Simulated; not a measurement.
# AgTb, r2SCAN: a self-consistent calculation at fixed positions

Program: an electronic-structure code (development build), plane waves with its own PAW datasets. The cell is a known structure type with other elements put in, then strained and with its atoms displaced. It was generated, and needn't be a real material.

## Input

Lengths are in Å, energies in eV and positions fractional. Keys for the starting density, mixing and convergence are left out.

```yaml
crystal:
  lattice:
    - [3.474157, -0.004551, 0.020947]
    - [-0.004551, 3.459938, 0.006213]
    - [0.020947, 0.006213, 3.517758]
  atoms:
    - { symbol: Ag, position: [0.975058, 0.043541, 0.003079] }
    - { symbol: Tb, position: [0.461755, 0.516991, 0.486129] }
kpoints:
  mp_grid: { grid: [5, 5, 5], shift: [0.5, 0.5, 0.5] }
magnetization:
  spin_polarized: false
scf:
  occupations: { method: cold, width: 0.0994 }
hamiltonian:
  pseudopotentials: { kind: paw }
  xc: r2scan
basis:
  ecutwfc: 500
```

## Result

- Free energy: -17555.5870 eV per cell, -8777.7935 eV per atom (its zero depends on the PAW datasets)
- Energy extrapolated to zero smearing: -17555.5850 eV per cell
- Valence electrons: 38
- k-points at the start of the run: 63
- Spin: not polarised

Electrons near each atom are the smooth valence density's integral over a sphere (radii in Å: Ag 1.40, Tb 1.40). The spheres may overlap, only waves up to 11 Å⁻¹ are summed, and the values aren't ionic charges.

| Atom | Electrons |
|---|---|
| Ag 1 | 18.28 |
| Tb 2 | 16.92 |

Long-wave Fourier components of the smooth valence density, as the integral over the cell of the density times exp(-iG·r), in electrons:

| h k l | d, Å | Re | Im |
|---|---|---|---|
| 0 0 1 | 3.518 | 1.14 | -1.40 |
| 1 0 0 | 3.474 | 1.30 | -0.88 |
| 0 1 0 | 3.460 | 0.66 | -2.40 |
| 1 0 1 | 2.487 | 20.0 | 4.64 |
| 0 1 1 | 2.471 | 20.0 | -3.28 |
| 0 1 -1 | 2.462 | 19.9 | -4.56 |
| 1 0 -1 | 2.457 | 20.1 | 3.35 |
| 1 -1 0 | 2.455 | 18.8 | 7.73 |
| 1 1 0 | 2.448 | 20.1 | 0.06 |
| 1 1 1 | 2.020 | 0.59 | -2.86 |
| 1 -1 1 | 2.019 | 0.51 | 0.02 |
| 1 -1 -1 | 2.007 | -0.09 | 1.59 |
| 1 1 -1 | 1.999 | 0.44 | -1.16 |
| 0 0 2 | 1.759 | 13.0 | 0.82 |

This state isn't known to be the ground state. Spin polarisation was switched off, and a magnetic state may lie much lower.
